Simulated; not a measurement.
# Ca2O3Cu, HSE06: a self-consistent calculation at fixed positions

Program: an electronic-structure code (development build), plane waves with its own PAW datasets. The cell matches entry 1525978 of the Crystallography Open Database, at 0.968 times its volume per atom.

## Input

Lengths are in Å, energies in eV and positions fractional. Keys for the starting density, mixing and convergence are left out.

```yaml
crystal:
  lattice:
    - [-6.04967608, 1.86140074, 1.60863014]
    - [6.04967608, -1.86140074, 1.60863014]
    - [6.04967608, 1.86140074, -1.60863014]
  atoms:
    - { symbol: Ca, position: [0.5, 0.161, 0.661] }
    - { symbol: Ca, position: [0.5, 0.839, 0.339] }
    - { symbol: O, position: [0.0, 0.0, 0.0] }
    - { symbol: Cu, position: [0.5, 0.0, 0.5], spin: 1.0 }
    - { symbol: O, position: [0.5, 0.339, 0.839] }
    - { symbol: O, position: [0.5, 0.661, 0.161] }
kpoints:
  mp_grid: { grid: [7, 6, 5], shift: [0, 0, 0] }
magnetization:
  spin_polarized: true
scf:
  occupations: { method: methfessel_paxton, width: 0.016 }
hamiltonian:
  pseudopotentials: { kind: paw }
  xc: hse06
basis:
  ecutwfc: 420
```

## Result

- Free energy: -11957.1447 eV per cell, -1992.8575 eV per atom (its zero depends on the PAW datasets)
- Energy extrapolated to zero smearing: -11957.1447 eV per cell
- Valence electrons: 57
- k-points at the start of the run: 106
- Spin: collinear
- Total spin moment of the cell: about 1.0 μB

Electrons near each atom are the smooth valence density's integral over a sphere (radii in Å: Ca 1.40, O 0.95, Cu 1.40). The spheres may overlap, only waves up to 11 Å⁻¹ are summed, and the values aren't ionic charges. The spin moments are the program's own, from other spheres that don't overlap.

| Atom | Electrons | Spin moment, μB |
|---|---|---|
| Ca 1 | 9.26 | 0.00 |
| Ca 2 | 9.26 | 0.00 |
| O 3 | 5.56 | 0.60 |
| Cu 4 | 19.99 | 0.05 |
| O 5 | 5.65 | 0.17 |
| O 6 | 5.65 | 0.17 |

Long-wave Fourier components of the smooth valence density, as its integral over the cell times exp(-iG·r), in electrons:

| h k l | d, Å | Re | Im |
|---|---|---|---|
| 1 -1 -1 | 6.050 | 10.9 | 0.00 |
| 0 0 1 | 3.558 | -12.1 | 0.00 |
| 1 -1 0 | 3.558 | -12.1 | 0.00 |
| 0 1 0 | 3.109 | 20.6 | 0.00 |
| 1 0 -1 | 3.109 | 20.6 | 0.00 |
| 2 -2 -2 | 3.025 | 6.28 | 0.00 |
| 1 -1 -2 | 2.736 | -8.02 | 0.00 |
| 2 -2 -1 | 2.736 | -8.02 | 0.00 |
| 1 -2 -1 | 2.515 | 15.5 | 0.00 |
| 2 -1 -2 | 2.515 | 15.7 | 0.00 |
| 0 1 -1 | 2.434 | -26.5 | 0.00 |
| 1 0 0 | 2.434 | -26.5 | 0.00 |
| 0 1 1 | 2.258 | -2.35 | 0.00 |
| 1 0 -2 | 2.258 | -2.25 | 0.00 |

This state isn't known to be the ground state.
